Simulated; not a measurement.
# Bi2O4Cs2, PBE: a self-consistent calculation at fixed positions

Program: an electronic-structure code (development build), plane waves with its own PAW datasets. The cell is a known structure type with other elements put in, at an estimated volume. It was generated, and needn't be a real material.

## Input

Lengths are in Å, energies in eV and positions fractional. Keys for the starting density, mixing and convergence are left out.

```yaml
crystal:
  lattice:
    - [5.651816, 0.0, 0.0]
    - [2.825908, -6.599199, 0.0]
    - [0.0, 0.0, -5.879188]
  atoms:
    - { symbol: Bi, position: [0.0, 0.0, 0.75] }
    - { symbol: Bi, position: [0.0, 0.0, 0.25] }
    - { symbol: O, position: [0.103, 0.794, 0.0] }
    - { symbol: O, position: [0.897, 0.206, 0.5] }
    - { symbol: O, position: [0.897, 0.206, 0.0] }
    - { symbol: O, position: [0.103, 0.794, 0.5] }
    - { symbol: Cs, position: [0.319, 0.362, 0.75] }
    - { symbol: Cs, position: [0.681, 0.638, 0.25] }
kpoints:
  mp_grid: { grid: [4, 3, 3], shift: [0.5, 0.5, 0.5] }
magnetization:
  spin_polarized: false
scf:
  occupations: { method: fermi_dirac }
  lower_state_search: "off"
hamiltonian:
  pseudopotentials: { kind: paw }
  xc: pbe
basis:
  ecutwfc: 420
```

## Result

- Free energy: -38396.6207 eV per cell, -4799.5776 eV per atom (its zero depends on the PAW datasets)
- Energy extrapolated to zero smearing: -38396.4995 eV per cell
- Valence electrons: 72
- k-points at the start of the run: 12
- Spin: not polarised

Electrons near each atom are the smooth valence density's integral over a sphere (radii in Å: Bi 1.40, O 0.95, Cs 1.40). The spheres may overlap, only waves up to 11 Å⁻¹ are summed, and the values aren't ionic charges.

| Atom | Electrons |
|---|---|
| Bi 1 | 13.52 |
| Bi 2 | 13.52 |
| O 3 | 5.76 |
| O 4 | 5.76 |
| O 5 | 5.76 |
| O 6 | 5.76 |
| Cs 7 | 6.69 |
| Cs 8 | 6.69 |

Long-wave Fourier components of the smooth valence density, as the integral over the cell of the density times exp(-iG·r), in electrons:

| h k l | d, Å | Re | Im |
|---|---|---|---|
| 0 1 0 | 6.599 | 22.9 | 0.00 |
| 1 0 0 | 5.196 | 36.0 | 0.00 |
| 1 1 0 | 5.196 | 36.0 | 0.00 |
| 0 1 1 | 4.390 | 7.92 | 0.00 |
| 0 1 -1 | 4.390 | -7.92 | 0.00 |
| 1 0 1 | 3.893 | 8.27 | 0.00 |
| 1 0 -1 | 3.893 | -8.27 | 0.00 |
| 1 1 1 | 3.893 | -8.27 | 0.00 |
| 1 1 -1 | 3.893 | 8.27 | 0.00 |
| 1 2 0 | 3.472 | 18.1 | 0.00 |
| 1 -1 0 | 3.472 | 18.1 | 0.00 |
| 0 2 0 | 3.300 | -0.29 | 0.00 |
| 1 2 1 | 2.989 | 1.63 | 0.00 |
| 1 2 -1 | 2.989 | -1.63 | 0.00 |

This state isn't known to be the ground state.
